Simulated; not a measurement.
# CeIn3, r2SCAN: a self-consistent calculation at fixed positions

Program: an electronic-structure code (development build), plane waves with its own PAW datasets. The cell is strained, with displaced atoms. It was generated, and needn't be a real material.

## Input

Lengths are in Å, energies in eV and positions fractional. Keys for the starting density, mixing and convergence are left out.

```yaml
crystal:
  lattice:
    - [4.806495, -0.150241, -0.041769]
    - [-0.150241, 4.827473, -0.00579]
    - [-0.041769, -0.00579, 4.651315]
  atoms:
    - { symbol: Ce, position: [0.998998, 0.983506, 0.024924] }
    - { symbol: In, position: [0.992177, 0.443504, 0.444853] }
    - { symbol: In, position: [0.536314, 0.020929, 0.534298] }
    - { symbol: In, position: [0.590288, 0.567783, 0.031714] }
kpoints:
  mp_grid: { grid: [4, 4, 4], shift: [0.0, 0.0, 0.5] }
magnetization:
  spin_polarized: false
scf:
  occupations: { method: methfessel_paxton, width: 0.0244 }
  lower_state_search: standard
hamiltonian:
  pseudopotentials: { kind: paw }
  xc: r2scan
basis:
  ecutwfc: 500
```

## Result

- Free energy: -23425.7197 eV per cell, -5856.4299 eV per atom (its zero depends on the PAW datasets)
- Energy extrapolated to zero smearing: -23425.7197 eV per cell
- Valence electrons: 51
- k-points at the start of the run: 32
- Spin: not polarised

Electrons near each atom are the smooth valence density's integral over a sphere (radii in Å: Ce 1.40, In 1.40). The spheres may overlap, only waves up to 11 Å⁻¹ are summed, and the values aren't ionic charges.

| Atom | Electrons |
|---|---|
| Ce 1 | 9.39 |
| In 2 | 11.54 |
| In 3 | 11.47 |
| In 4 | 11.56 |

Long-wave Fourier components of the smooth valence density, as its integral over the cell times exp(-iG·r), in electrons:

| h k l | d, Å | Re | Im |
|---|---|---|---|
| 0 1 0 | 4.820 | -0.84 | 0.18 |
| 1 0 0 | 4.799 | -0.43 | 8.40 |
| 0 0 1 | 4.651 | -1.82 | -4.49 |
| 1 -1 0 | 3.512 | -2.54 | 1.69 |
| 1 0 -1 | 3.370 | -2.14 | 6.32 |
| 0 1 -1 | 3.352 | -2.91 | 2.66 |
| 0 1 1 | 3.341 | -2.90 | 12.7 |
| 1 0 1 | 3.310 | -0.94 | -1.74 |
| 1 1 0 | 3.300 | -5.65 | -6.55 |
| 1 -1 -1 | 2.817 | 23.8 | -2.82 |
| 1 -1 1 | 2.788 | 24.2 | -5.23 |
| 1 1 -1 | 2.710 | 21.9 | -4.49 |
| 1 1 1 | 2.673 | 16.5 | -5.47 |
| 0 2 0 | 2.410 | 17.1 | -1.63 |

This state isn't known to be the ground state.
